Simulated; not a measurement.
# Al4Tb2Ge2Ni, r2SCAN: a self-consistent calculation at fixed positions

Program: an electronic-structure code (development build), plane waves with its own PAW datasets. The cell is strained, with displaced atoms. It was generated, and needn't be a real material.

## Input

Lengths are in Å, energies in eV and positions fractional. Keys for the starting density, mixing and convergence are left out.

```yaml
crystal:
  lattice:
    - [0.037871, 4.175468, -0.018658]
    - [4.2006, 0.037871, -0.047874]
    - [2.231225, 2.150315, -9.605489]
  atoms:
    - { symbol: Al, position: [0.071322, 0.563326, 0.86135] }
    - { symbol: Al, position: [0.540386, 0.059799, 0.869226] }
    - { symbol: Al, position: [0.935474, 0.436921, 0.134541] }
    - { symbol: Al, position: [0.43248, 0.940537, 0.134622] }
    - { symbol: Tb, position: [0.185712, 0.187518, 0.624417] }
    - { symbol: Tb, position: [0.80758, 0.812692, 0.366715] }
    - { symbol: Ge, position: [0.330496, 0.307468, 0.326467] }
    - { symbol: Ge, position: [0.66551, 0.643652, 0.676235] }
    - { symbol: Ni, position: [0.000275, 0.004363, 0.996902] }
kpoints:
  mp_grid: { grid: [5, 5, 2], shift: [0.5, 0.5, 0.0] }
magnetization:
  spin_polarized: false
scf:
  occupations: { method: fermi_dirac }
  lower_state_search: standard
hamiltonian:
  pseudopotentials: { kind: paw }
  xc: r2scan
basis:
  ecutwfc: 500
```

## Result

- Free energy: -36521.3314 eV per cell, -4057.9257 eV per atom (its zero depends on the PAW datasets)
- Energy extrapolated to zero smearing: -36521.1869 eV per cell
- Valence electrons: 96
- k-points at the start of the run: 26
- Spin: not polarised

Electrons near each atom are the smooth valence density's integral over a sphere (radii in Å: Al 1.40, Tb 1.40, Ge 1.40, Ni 1.38). The spheres may overlap, only waves up to 11 Å⁻¹ are summed, and the values aren't ionic charges.

| Atom | Electrons |
|---|---|
| Al 1 | 2.23 |
| Al 2 | 2.25 |
| Al 3 | 2.20 |
| Al 4 | 2.24 |
| Tb 5 | 16.89 |
| Tb 6 | 16.90 |
| Ge 7 | 13.16 |
| Ge 8 | 13.15 |
| Ni 9 | 18.16 |

Long-wave Fourier components of the smooth valence density, as its integral over the cell times exp(-iG·r), in electrons:

| h k l | d, Å | Re | Im |
|---|---|---|---|
| 0 0 1 | 9.570 | -12.5 | -0.25 |
| 0 0 2 | 4.785 | -0.09 | 0.79 |
| 0 1 1 | 4.122 | 14.6 | -1.69 |
| 1 0 1 | 4.086 | 14.9 | 0.61 |
| 0 1 0 | 4.082 | 15.4 | -2.13 |
| 1 0 0 | 4.072 | 14.8 | -0.19 |
| 0 1 2 | 3.545 | 11.3 | 1.68 |
| 1 0 2 | 3.507 | 11.4 | -1.45 |
| 1 0 -1 | 3.479 | 11.6 | 0.21 |
| 0 1 -1 | 3.471 | 11.5 | 3.42 |
| 0 0 3 | 3.190 | 50.3 | 1.86 |
| 1 1 1 | 2.987 | 53.8 | 3.95 |
| 1 -1 0 | 2.934 | 53.4 | -1.94 |
| 1 1 2 | 2.870 | -9.86 | -2.15 |

This state isn't known to be the ground state.
